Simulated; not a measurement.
# Yb4Se3O4, a composed functional: a self-consistent calculation at fixed positions

Program: an electronic-structure code (development build), plane waves with its own PAW datasets. The cell is a known structure type with other elements put in, then strained and with its atoms displaced. It was generated, and needn't be a real material.

## Input

Lengths are in Å, energies in eV and positions fractional. Keys for the starting density, mixing and convergence are left out.

```yaml
crystal:
  lattice:
    - [-8.340699, 0.0574, -0.050929]
    - [0.027393, -3.966299, 0.043824]
    - [0.025378, 1.912695, 6.092334]
  atoms:
    - { symbol: Yb, position: [0.020623, 0.009719, 0.003802] }
    - { symbol: Yb, position: [0.485467, 0.078654, 0.048838] }
    - { symbol: Yb, position: [0.767921, 0.671656, 0.383669] }
    - { symbol: Yb, position: [0.232955, 0.686017, 0.336789] }
    - { symbol: Se, position: [0.639684, 0.395759, 0.723676] }
    - { symbol: Se, position: [0.348475, 0.325839, 0.685216] }
    - { symbol: Se, position: [0.002132, 0.290813, 0.631051] }
    - { symbol: O, position: [0.742252, 0.066539, 0.20391] }
    - { symbol: O, position: [0.246218, 0.101046, 0.161707] }
    - { symbol: O, position: [0.000764, 0.617533, 0.193842] }
    - { symbol: O, position: [0.481395, 0.622924, 0.253908] }
kpoints:
  mp_grid: { grid: [2, 5, 3], shift: [0.0, 0.5, 0.0] }
magnetization:
  spin_polarized: false
scf:
  occupations: { method: fermi_dirac, width: 0.1444 }
  lower_state_search: "off"
hamiltonian:
  pseudopotentials: { kind: paw }
  xc: { exchange: { slater: 0.68, rpw86: 0.32 }, correlation: lda }
basis:
  ecutwfc: 420
```

## Result

- Free energy: -73306.7145 eV per cell, -6664.2468 eV per atom (its zero depends on the PAW datasets)
- Energy extrapolated to zero smearing: -73305.9530 eV per cell
- Valence electrons: 168
- k-points at the start of the run: 16
- Spin: not polarised

Electrons near each atom are the smooth valence density's integral over a sphere (radii in Å: Yb 1.40, Se 1.40, O 0.95). The spheres may overlap, only waves up to 11 Å⁻¹ are summed, and the values aren't ionic charges.

| Atom | Electrons |
|---|---|
| Yb 1 | 22.11 |
| Yb 2 | 22.14 |
| Yb 3 | 22.04 |
| Yb 4 | 22.27 |
| Se 5 | 15.00 |
| Se 6 | 15.00 |
| Se 7 | 15.00 |
| O 8 | 5.61 |
| O 9 | 5.78 |
| O 10 | 5.72 |
| O 11 | 5.66 |

Long-wave Fourier components of the smooth valence density, as its integral over the cell times exp(-iG·r), in electrons:

| h k l | d, Å | Re | Im |
|---|---|---|---|
| 1 0 0 | 8.340 | 1.41 | -6.53 |
| 0 0 1 | 6.113 | 3.32 | -23.0 |
| 1 0 -1 | 4.959 | -0.18 | -4.28 |
| 1 0 1 | 4.902 | -9.12 | -10.5 |
| 2 0 0 | 4.170 | 6.25 | -1.65 |
| 0 1 0 | 3.797 | 1.41 | -5.32 |
| 0 1 -1 | 3.747 | 1.10 | -6.36 |
| 1 -1 0 | 3.478 | 10.1 | -16.8 |
| 2 0 -1 | 3.465 | 44.7 | -28.2 |
| 1 1 0 | 3.434 | 2.29 | 2.96 |
| 1 -1 1 | 3.430 | -0.50 | 4.79 |
| 2 0 1 | 3.425 | 48.8 | 17.9 |
| 1 1 -1 | 3.406 | -1.38 | 1.65 |
| 0 0 2 | 3.056 | -8.46 | -11.0 |

This state isn't known to be the ground state.
